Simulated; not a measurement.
# Ca2F4, r2SCAN: a self-consistent calculation at fixed positions

Program: an electronic-structure code (development build), plane waves with its own PAW datasets. The cell is a slab in vacuum. It was generated, and needn't be a real material.

## Input

Lengths are in Å, energies in eV and positions fractional. Keys for the starting density, mixing and convergence are left out.

```yaml
crystal:
  lattice:
    - [3.839499, 0.0, 0.0]
    - [1.945334, 3.305745, 0.0]
    - [0.0, 0.0, 21.76659029]
  atoms:
    - { symbol: Ca, position: [0.153066, 0.164447, 0.41919535] }
    - { symbol: Ca, position: [0.521456, 0.473879, 0.56767487] }
    - { symbol: F, position: [0.474566, 0.495925, 0.47535367] }
    - { symbol: F, position: [0.860049, 0.794345, 0.60949327] }
    - { symbol: F, position: [0.824998, 0.832796, 0.39050673] }
    - { symbol: F, position: [0.138297, 0.12349, 0.53800795] }
kpoints:
  mp_grid: { grid: [5, 5, 1], shift: [0.5, 0.0, 0.0] }
magnetization:
  spin_polarized: false
scf:
  occupations: { method: gaussian, width: 0.0865 }
  lower_state_search: "off"
hamiltonian:
  pseudopotentials: { kind: paw }
  xc: r2scan
efield:
  axis: 3
  dipole_correction: true
basis:
  ecutwfc: 500
```

## Result

- Free energy: -6894.3486 eV per cell, -1149.0581 eV per atom (its zero depends on the PAW datasets)
- Energy extrapolated to zero smearing: -6894.3486 eV per cell
- Valence electrons: 48
- k-points at the start of the run: 13
- Spin: not polarised

Electrons near each atom are the smooth valence density's integral over a sphere (radii in Å: Ca 1.40, F 0.96). The spheres may overlap, only waves up to 11 Å⁻¹ are summed, and the values aren't ionic charges.

| Atom | Electrons |
|---|---|
| Ca 1 | 8.39 |
| Ca 2 | 8.70 |
| F 3 | 6.77 |
| F 4 | 6.73 |
| F 5 | 6.75 |
| F 6 | 6.78 |

Long-wave Fourier components of the smooth valence density, as its integral over the cell times exp(-iG·r), in electrons:

| h k l | d, Å | Re | Im |
|---|---|---|---|
| 0 0 1 | 21.767 | -42.0 | -0.04 |
| 0 0 2 | 10.883 | 26.6 | -0.30 |
| 0 0 3 | 7.255 | -7.78 | 1.16 |
| 0 0 4 | 5.442 | -7.52 | -2.37 |
| 0 0 5 | 4.353 | 14.9 | 3.54 |
| 0 0 6 | 3.628 | -14.1 | -4.18 |
| 1 1 0 | 3.331 | 2.36 | -0.30 |
| 1 0 0 | 3.309 | 1.89 | 0.24 |
| 0 1 0 | 3.306 | -0.01 | 0.34 |
| 1 1 1 | 3.293 | -4.69 | 4.31 |
| 1 1 -1 | 3.293 | -2.42 | -0.93 |
| 1 0 1 | 3.272 | -1.84 | -0.35 |
| 1 0 -1 | 3.272 | 0.87 | 2.94 |
| 0 1 1 | 3.268 | -0.55 | -1.62 |

This state isn't known to be the ground state.
